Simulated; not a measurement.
# Zn5Y, a composed functional: a self-consistent calculation at fixed positions

Program: an electronic-structure code (development build), plane waves with its own PAW datasets. The cell matches entry 1527720 of the Crystallography Open Database, at 0.970 times its volume per atom.

## Input

Lengths are in Å, energies in eV and positions fractional. Keys for the starting density, mixing and convergence are left out.

```yaml
crystal:
  lattice:
    - [5.13304192, 0.0, 0.0]
    - [-2.56652096, 4.445343, 0.0]
    - [0.0, 0.0, 4.33808866]
  atoms:
    - { symbol: Zn, position: [0.5, 0.0, 0.5] }
    - { symbol: Zn, position: [0.5, 0.5, 0.5] }
    - { symbol: Zn, position: [0.0, 0.5, 0.5] }
    - { symbol: Zn, position: [0.3333, 0.6667, 0.0] }
    - { symbol: Zn, position: [0.6666, 0.3333, 0.0] }
    - { symbol: "Y", position: [0.0, 0.0, 0.0] }
kpoints:
  mp_grid: { grid: [4, 4, 4], shift: [0.0, 0.0, 0.0] }
magnetization:
  spin_polarized: false
scf:
  occupations: { method: fermi_dirac, width: 0.0185 }
  lower_state_search: "off"
hamiltonian:
  pseudopotentials: { kind: paw }
  xc: { exchange: pbe, correlation: lda }
basis:
  ecutwfc: 420
```

## Result

- Free energy: -20654.5705 eV per cell, -3442.4284 eV per atom (its zero depends on the PAW datasets)
- Energy extrapolated to zero smearing: -20654.5677 eV per cell
- Valence electrons: 71
- k-points at the start of the run: 21
- Spin: not polarised

Electrons near each atom are the smooth valence density's integral over a sphere (radii in Å: Zn 1.40, Y 1.40). The spheres may overlap, only waves up to 11 Å⁻¹ are summed, and the values aren't ionic charges.

| Atom | Electrons |
|---|---|
| Zn 1 | 11.51 |
| Zn 2 | 11.51 |
| Zn 3 | 11.51 |
| Zn 4 | 11.50 |
| Zn 5 | 11.50 |
| Y 6 | 8.91 |

Long-wave Fourier components of the smooth valence density, as its integral over the cell times exp(-iG·r), in electrons:

| h k l | d, Å | Re | Im |
|---|---|---|---|
| 1 0 0 | 4.445 | -12.6 | 0.00 |
| 1 -1 0 | 4.445 | -12.6 | 0.00 |
| 0 1 0 | 4.445 | -12.6 | 0.00 |
| 0 0 1 | 4.338 | -2.65 | 0.00 |
| 1 0 1 | 3.105 | 5.40 | 0.00 |
| 1 0 -1 | 3.105 | 5.40 | 0.00 |
| 1 -1 1 | 3.105 | 5.40 | 0.00 |
| 1 -1 -1 | 3.105 | 5.40 | 0.00 |
| 0 1 1 | 3.105 | 5.41 | 0.00 |
| 0 1 -1 | 3.105 | 5.41 | 0.00 |
| 2 -1 0 | 2.567 | 11.9 | 0.01 |
| 1 1 0 | 2.567 | 11.9 | 0.00 |
| 1 -2 0 | 2.567 | 11.9 | 0.00 |
| 2 0 0 | 2.223 | 17.3 | 0.00 |

This state isn't known to be the ground state.
